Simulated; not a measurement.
# InCdN3O6, a composed functional: a self-consistent calculation at fixed positions

Program: an electronic-structure code (development build), plane waves with its own PAW datasets. The cell is a known structure type with other elements put in, at an estimated volume. It was generated, and needn't be a real material.

## Input

Lengths are in Å, energies in eV and positions fractional. Keys for the starting density, mixing and convergence are left out.

```yaml
crystal:
  lattice:
    - [5.286334, 0.0, 0.0]
    - [0.0, 5.286334, 0.0]
    - [0.0, 0.0, 5.286334]
  atoms:
    - { symbol: In, position: [0.0, 0.0, 0.0] }
    - { symbol: Cd, position: [0.5, 0.5, 0.5] }
    - { symbol: "N", position: [0.0, 0.5, 0.5] }
    - { symbol: "N", position: [0.5, 0.0, 0.5] }
    - { symbol: "N", position: [0.5, 0.5, 0.0] }
    - { symbol: O, position: [0.0, 0.24, 0.5] }
    - { symbol: O, position: [0.0, 0.76, 0.5] }
    - { symbol: O, position: [0.5, 0.0, 0.24] }
    - { symbol: O, position: [0.5, 0.0, 0.76] }
    - { symbol: O, position: [0.24, 0.5, 0.0] }
    - { symbol: O, position: [0.76, 0.5, 0.0] }
kpoints:
  mp_grid: { grid: [4, 4, 4], shift: [0.0, 0.0, 0.0] }
magnetization:
  spin_polarized: false
scf:
  occupations: { method: fermi_dirac }
  lower_state_search: "off"
hamiltonian:
  pseudopotentials: { kind: paw }
  xc: { exchange: { pbe: 0.73, slater: 0.27 }, correlation: pbe }
basis:
  ecutwfc: 420
```

## Result

- Free energy: -18233.7323 eV per cell, -1657.6120 eV per atom (its zero depends on the PAW datasets)
- Energy extrapolated to zero smearing: -18233.5092 eV per cell
- Valence electrons: 84
- k-points at the start of the run: 11
- Spin: not polarised

Electrons near each atom are the smooth valence density's integral over a sphere (radii in Å: In 1.40, Cd 1.40, N 1.02, O 0.95). The spheres may overlap, only waves up to 11 Å⁻¹ are summed, and the values aren't ionic charges.

| Atom | Electrons |
|---|---|
| In 1 | 11.16 |
| Cd 2 | 18.56 |
| N 3 | 5.22 |
| N 4 | 5.22 |
| N 5 | 5.22 |
| O 6 | 5.59 |
| O 7 | 5.59 |
| O 8 | 5.59 |
| O 9 | 5.59 |
| O 10 | 5.59 |
| O 11 | 5.59 |

Long-wave Fourier components of the smooth valence density, as its integral over the cell times exp(-iG·r), in electrons:

| h k l | d, Å | Re | Im |
|---|---|---|---|
| 0 0 1 | 5.286 | -10.3 | 0.00 |
| 0 1 0 | 5.286 | -10.3 | 0.00 |
| 1 0 0 | 5.286 | -10.3 | 0.00 |
| 0 1 1 | 3.738 | 10.7 | 0.00 |
| 0 1 -1 | 3.738 | 10.7 | 0.00 |
| 1 0 1 | 3.738 | 10.7 | 0.00 |
| 1 0 -1 | 3.738 | 10.7 | 0.00 |
| 1 1 0 | 3.738 | 10.7 | 0.00 |
| 1 -1 0 | 3.738 | 10.7 | 0.00 |
| 1 1 1 | 3.052 | 1.78 | 0.00 |
| 1 1 -1 | 3.052 | 1.78 | 0.00 |
| 1 -1 1 | 3.052 | 1.78 | 0.00 |
| 1 -1 -1 | 3.052 | 1.78 | 0.00 |
| 0 0 2 | 2.643 | 34.9 | 0.00 |

This state isn't known to be the ground state.
